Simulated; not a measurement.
# Cl8Ni4, a composed functional: a self-consistent calculation at fixed positions

Program: an electronic-structure code (development build), plane waves with its own PAW datasets. The cell is a known structure type with other elements put in, then strained and with its atoms displaced. It was generated, and needn't be a real material.

## Input

Lengths are in Å, energies in eV and positions fractional. Keys for the starting density, mixing and convergence are left out.

```yaml
crystal:
  lattice:
    - [6.786936, -0.05087, -0.020856]
    - [0.134991, 6.893908, 0.039418]
    - [-1.960166, -0.409584, 6.107338]
  atoms:
    - { symbol: Cl, position: [0.326202, 0.182407, 0.138034] }
    - { symbol: Cl, position: [0.708851, 0.795091, 0.884029] }
    - { symbol: Ni, position: [0.116427, 0.215523, 0.377309] }
    - { symbol: Ni, position: [0.920905, 0.823501, 0.633723] }
    - { symbol: Cl, position: [0.834428, 0.270617, 0.102336] }
    - { symbol: Cl, position: [0.189264, 0.713137, 0.891351] }
    - { symbol: Cl, position: [0.39944, 0.219517, 0.662169] }
    - { symbol: Cl, position: [0.668123, 0.839517, 0.343263] }
    - { symbol: Cl, position: [0.857844, 0.263456, 0.553206] }
    - { symbol: Cl, position: [0.073016, 0.756795, 0.404359] }
    - { symbol: Ni, position: [0.48558, 0.548906, 0.256615] }
    - { symbol: Ni, position: [0.555693, 0.454775, 0.746658] }
kpoints:
  mp_grid: { grid: [3, 3, 3], shift: [0.5, 0.0, 0.0] }
magnetization:
  spin_polarized: false
scf:
  occupations: { method: fermi_dirac }
  lower_state_search: "off"
hamiltonian:
  pseudopotentials: { kind: paw }
  xc: { exchange: { rpbe: 0.89, b88: 0.11 }, correlation: pbe }
basis:
  ecutwfc: 420
```

## Result

- Free energy: -32046.9734 eV per cell, -2670.5811 eV per atom (its zero depends on the PAW datasets)
- Energy extrapolated to zero smearing: -32046.5959 eV per cell
- Valence electrons: 128
- k-points at the start of the run: 14
- Spin: not polarised

Electrons near each atom are the smooth valence density's integral over a sphere (radii in Å: Cl 1.28, Ni 1.38). The spheres may overlap, only waves up to 11 Å⁻¹ are summed, and the values aren't ionic charges.

| Atom | Electrons |
|---|---|
| Cl 1 | 6.11 |
| Cl 2 | 6.13 |
| Ni 3 | 17.42 |
| Ni 4 | 17.78 |
| Cl 5 | 6.16 |
| Cl 6 | 6.17 |
| Cl 7 | 6.51 |
| Cl 8 | 6.25 |
| Cl 9 | 6.12 |
| Cl 10 | 6.24 |
| Ni 11 | 16.86 |
| Ni 12 | 17.51 |

Long-wave Fourier components of the smooth valence density, as its integral over the cell times exp(-iG·r), in electrons:

| h k l | d, Å | Re | Im |
|---|---|---|---|
| 0 1 0 | 6.881 | -14.8 | -1.62 |
| 1 0 0 | 6.458 | -2.73 | 4.81 |
| 0 0 1 | 6.104 | -23.1 | -0.82 |
| 1 0 -1 | 5.328 | -2.07 | -0.34 |
| 1 -1 0 | 4.728 | 48.5 | -5.23 |
| 0 1 -1 | 4.718 | 5.77 | 2.95 |
| 1 1 0 | 4.690 | 17.7 | 2.63 |
| 0 1 1 | 4.428 | -19.3 | 2.71 |
| 1 1 -1 | 4.316 | 29.0 | -9.48 |
| 1 -1 -1 | 4.117 | -45.3 | 2.18 |
| 1 0 1 | 3.881 | -33.8 | 1.05 |
| 1 -1 1 | 3.447 | 10.2 | -0.63 |
| 0 2 0 | 3.440 | -25.7 | 6.48 |
| 1 1 1 | 3.316 | -19.9 | 3.76 |

This state isn't known to be the ground state.
